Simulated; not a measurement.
# PbF6Cs2, BLYP: a self-consistent calculation at fixed positions

Program: an electronic-structure code (development build), plane waves with its own PAW datasets. The cell is a known structure type with other elements put in, then strained and with its atoms displaced. It was generated, and needn't be a real material.

## Input

Lengths are in Å, energies in eV and positions fractional. Keys for the starting density, mixing and convergence are left out.

```yaml
crystal:
  lattice:
    - [3.25865, 5.437174, -0.105653]
    - [-3.041225, 5.311644, -0.081907]
    - [-0.018694, -0.08525, 5.027269]
  atoms:
    - { symbol: Pb, position: [0.986394, 0.996537, 0.995079] }
    - { symbol: F, position: [0.311777, 0.839584, 0.215428] }
    - { symbol: F, position: [0.826093, 0.321118, 0.209222] }
    - { symbol: F, position: [0.829916, 0.846679, 0.235285] }
    - { symbol: F, position: [0.153303, 0.158393, 0.78043] }
    - { symbol: F, position: [0.160235, 0.677962, 0.77196] }
    - { symbol: F, position: [0.684305, 0.1491, 0.791089] }
    - { symbol: Cs, position: [0.331086, 0.338542, 0.289818] }
    - { symbol: Cs, position: [0.665642, 0.669592, 0.69489] }
kpoints:
  mp_grid: { grid: [3, 4, 4], shift: [0.5, 0.0, 0.0] }
magnetization:
  spin_polarized: false
scf:
  occupations: { method: fermi_dirac }
  lower_state_search: "off"
hamiltonian:
  pseudopotentials: { kind: paw }
  xc: blyp
basis:
  ecutwfc: 420
```

## Result

- Free energy: -28182.8731 eV per cell, -3131.4303 eV per atom (its zero depends on the PAW datasets)
- Energy extrapolated to zero smearing: -28182.8731 eV per cell
- Valence electrons: 74
- k-points at the start of the run: 26
- Spin: not polarised

Electrons near each atom are the smooth valence density's integral over a sphere (radii in Å: Pb 1.40, F 0.96, Cs 1.40). The spheres may overlap, only waves up to 11 Å⁻¹ are summed, and the values aren't ionic charges.

| Atom | Electrons |
|---|---|
| Pb 1 | 12.45 |
| F 2 | 6.69 |
| F 3 | 6.71 |
| F 4 | 6.69 |
| F 5 | 6.69 |
| F 6 | 6.70 |
| F 7 | 6.75 |
| Cs 8 | 6.70 |
| Cs 9 | 6.70 |

Long-wave Fourier components of the smooth valence density, as its integral over the cell times exp(-iG·r), in electrons:

| h k l | d, Å | Re | Im |
|---|---|---|---|
| 1 0 0 | 5.528 | 13.1 | 1.42 |
| 1 1 0 | 5.369 | 13.8 | 1.68 |
| 0 1 0 | 5.339 | 13.6 | 0.53 |
| 0 0 1 | 5.025 | 14.5 | 0.13 |
| 1 0 -1 | 3.762 | 8.62 | -0.33 |
| 1 1 -1 | 3.733 | 13.8 | 0.69 |
| 0 1 -1 | 3.680 | 9.50 | -1.97 |
| 1 0 1 | 3.676 | 13.4 | 1.98 |
| 0 1 1 | 3.638 | 13.4 | -0.93 |
| 1 1 1 | 3.608 | 10.1 | 0.19 |
| 2 1 0 | 3.166 | 3.16 | 0.77 |
| 1 -1 0 | 3.148 | 3.21 | 1.30 |
| 1 2 0 | 3.059 | 2.79 | 0.88 |
| 2 0 0 | 2.764 | -13.1 | -0.02 |

This state isn't known to be the ground state.
